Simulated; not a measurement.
# FeS2Li, a composed functional: a self-consistent calculation at fixed positions

Program: an electronic-structure code (development build), plane waves with its own PAW datasets. The cell is a known structure type with other elements put in, at an estimated volume. It was generated, and needn't be a real material.

## Input

Lengths are in Å, energies in eV and positions fractional. Keys for the starting density, mixing and convergence are left out.

```yaml
crystal:
  lattice:
    - [3.407494, 0.0, 0.0]
    - [-1.703747, 2.950979, 0.0]
    - [0.0, 0.0, 5.698222]
  atoms:
    - { symbol: Fe, position: [0.0, 0.0, 0.0], spin: 4.0 }
    - { symbol: S, position: [0.3333, 0.6667, 0.25] }
    - { symbol: S, position: [0.6667, 0.3333, 0.75] }
    - { symbol: Li, position: [0.0, 0.0, 0.5] }
kpoints:
  mp_grid: { grid: [4, 4, 2], shift: [0, 0, 0] }
magnetization:
  spin_polarized: true
scf:
  occupations: { method: fermi_dirac }
hamiltonian:
  pseudopotentials: { kind: paw }
  xc:
    exchange: pbe
    correlation: pbe
    exx: { coeff: 0.12, omega: 0.33 }
basis:
  ecutwfc: 420
```

## Result

The hybrid ran on the mesh above. Its free energy and density were then corrected to a 6×6×3 mesh, by adding the change that a PBE run showed between the two meshes.

- Free energy: -6491.6456 eV per cell, -1622.9114 eV per atom (its zero depends on the PAW datasets)
- Valence electrons: 31
- k-points at the start of the run: 14
- Spin: collinear
- Total spin moment of the cell: about 4.2 μB

Electrons near each atom are the smooth valence density's integral over a sphere (radii in Å: Fe 1.40, S 1.32, Li 1.40). The spheres may overlap, only waves up to 11 Å⁻¹ are summed, and the values aren't ionic charges. The spin moments are the program's own, from other spheres that don't overlap.

| Atom | Electrons | Spin moment, μB |
|---|---|---|
| Fe 1 | 15.43 | 3.55 |
| S 2 | 5.45 | 0.15 |
| S 3 | 5.45 | 0.15 |
| Li 4 | 3.22 | 0.03 |

Long-wave Fourier components of the smooth valence density, as its integral over the cell times exp(-iG·r), in electrons:

| h k l | d, Å | Re | Im |
|---|---|---|---|
| 0 0 1 | 5.698 | 11.7 | 0.00 |
| 0 1 0 | 2.951 | 10.5 | 0.00 |
| 1 0 0 | 2.951 | 10.5 | 0.00 |
| 1 -1 0 | 2.951 | 10.5 | 0.00 |
| 0 0 2 | 2.849 | 7.92 | 0.00 |
| 0 1 1 | 2.620 | 12.1 | 0.00 |
| 0 1 -1 | 2.620 | 5.14 | 0.00 |
| 1 0 1 | 2.620 | 5.14 | 0.00 |
| 1 0 -1 | 2.620 | 12.1 | 0.00 |
| 1 -1 1 | 2.620 | 12.1 | 0.00 |
| 1 -1 -1 | 2.620 | 5.15 | 0.00 |
| 0 1 2 | 2.050 | 10.9 | 0.00 |
| 0 1 -2 | 2.050 | 10.9 | 0.00 |
| 1 0 2 | 2.050 | 10.9 | 0.00 |

This state isn't known to be the ground state.
